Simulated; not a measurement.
# Ir5B4Eu2, PBE: a self-consistent calculation at fixed positions

Program: an electronic-structure code (development build), plane waves with its own PAW datasets. The cell is a known structure type with other elements put in, then strained and with its atoms displaced. It was generated, and needn't be a real material.

## Input

Lengths are in Å, energies in eV and positions fractional. Keys for the starting density, mixing and convergence are left out.

```yaml
crystal:
  lattice:
    - [-5.59426, 0.00201, -0.018503]
    - [2.816059, -0.015734, 5.751217]
    - [2.795315, 4.914676, -0.003743]
  atoms:
    - { symbol: Ir, position: [0.505672, 0.985204, 0.013189] }
    - { symbol: B, position: [0.470462, 0.260693, 0.668556] }
    - { symbol: B, position: [0.796772, 0.266806, 0.323594] }
    - { symbol: B, position: [0.530944, 0.739157, 0.325938] }
    - { symbol: B, position: [0.208686, 0.745706, 0.680654] }
    - { symbol: Ir, position: [0.251224, 0.500299, 0.488437] }
    - { symbol: Ir, position: [0.757042, 0.494487, 0.489511] }
    - { symbol: Eu, position: [0.145099, 0.294162, 0.989603] }
    - { symbol: Eu, position: [0.859006, 0.719547, 0.986701] }
    - { symbol: Ir, position: [0.998372, 0.992507, 0.495619] }
    - { symbol: Ir, position: [0.498068, 0.992373, 0.512896] }
kpoints:
  mp_grid: { grid: [4, 3, 4], shift: [0.0, 0.0, 0.5] }
magnetization:
  spin_polarized: false
scf:
  occupations: { method: fermi_dirac }
  lower_state_search: "off"
hamiltonian:
  pseudopotentials: { kind: paw }
  xc: pbe
basis:
  ecutwfc: 420
```

## Result

- Free energy: -77827.3915 eV per cell, -7075.2174 eV per atom (its zero depends on the PAW datasets)
- Energy extrapolated to zero smearing: -77826.5486 eV per cell
- Valence electrons: 131
- k-points at the start of the run: 24
- Spin: not polarised

Electrons near each atom are the smooth valence density's integral over a sphere (radii in Å: Ir 1.40, B 1.15, Eu 1.40). The spheres may overlap, only waves up to 11 Å⁻¹ are summed, and the values aren't ionic charges.

| Atom | Electrons |
|---|---|
| Ir 1 | 16.27 |
| B 2 | 3.05 |
| B 3 | 3.17 |
| B 4 | 3.25 |
| B 5 | 3.22 |
| Ir 6 | 16.41 |
| Ir 7 | 16.43 |
| Eu 8 | 14.78 |
| Eu 9 | 14.79 |
| Ir 10 | 16.24 |
| Ir 11 | 16.26 |

Long-wave Fourier components of the smooth valence density, as its integral over the cell times exp(-iG·r), in electrons:

| h k l | d, Å | Re | Im |
|---|---|---|---|
| 0 1 0 | 5.742 | 7.31 | 2.57 |
| 0 0 1 | 4.916 | -18.7 | -0.35 |
| 1 -1 0 | 4.492 | -1.45 | 2.12 |
| 1 -1 -1 | 4.481 | 0.08 | 1.41 |
| 1 0 -1 | 4.471 | -0.57 | -0.54 |
| 1 0 0 | 4.465 | 0.14 | 0.22 |
| 0 1 -1 | 3.744 | 7.07 | -0.37 |
| 0 1 1 | 3.725 | 6.53 | 1.74 |
| 1 -2 0 | 3.020 | -23.9 | 0.81 |
| 1 -2 -1 | 3.012 | -26.3 | 2.87 |
| 1 1 -1 | 3.003 | -24.9 | 1.93 |
| 1 1 0 | 2.996 | -25.0 | 0.21 |
| 0 2 0 | 2.871 | 25.7 | 5.89 |
| 2 -1 -1 | 2.797 | -4.90 | 0.76 |

This state isn't known to be the ground state.
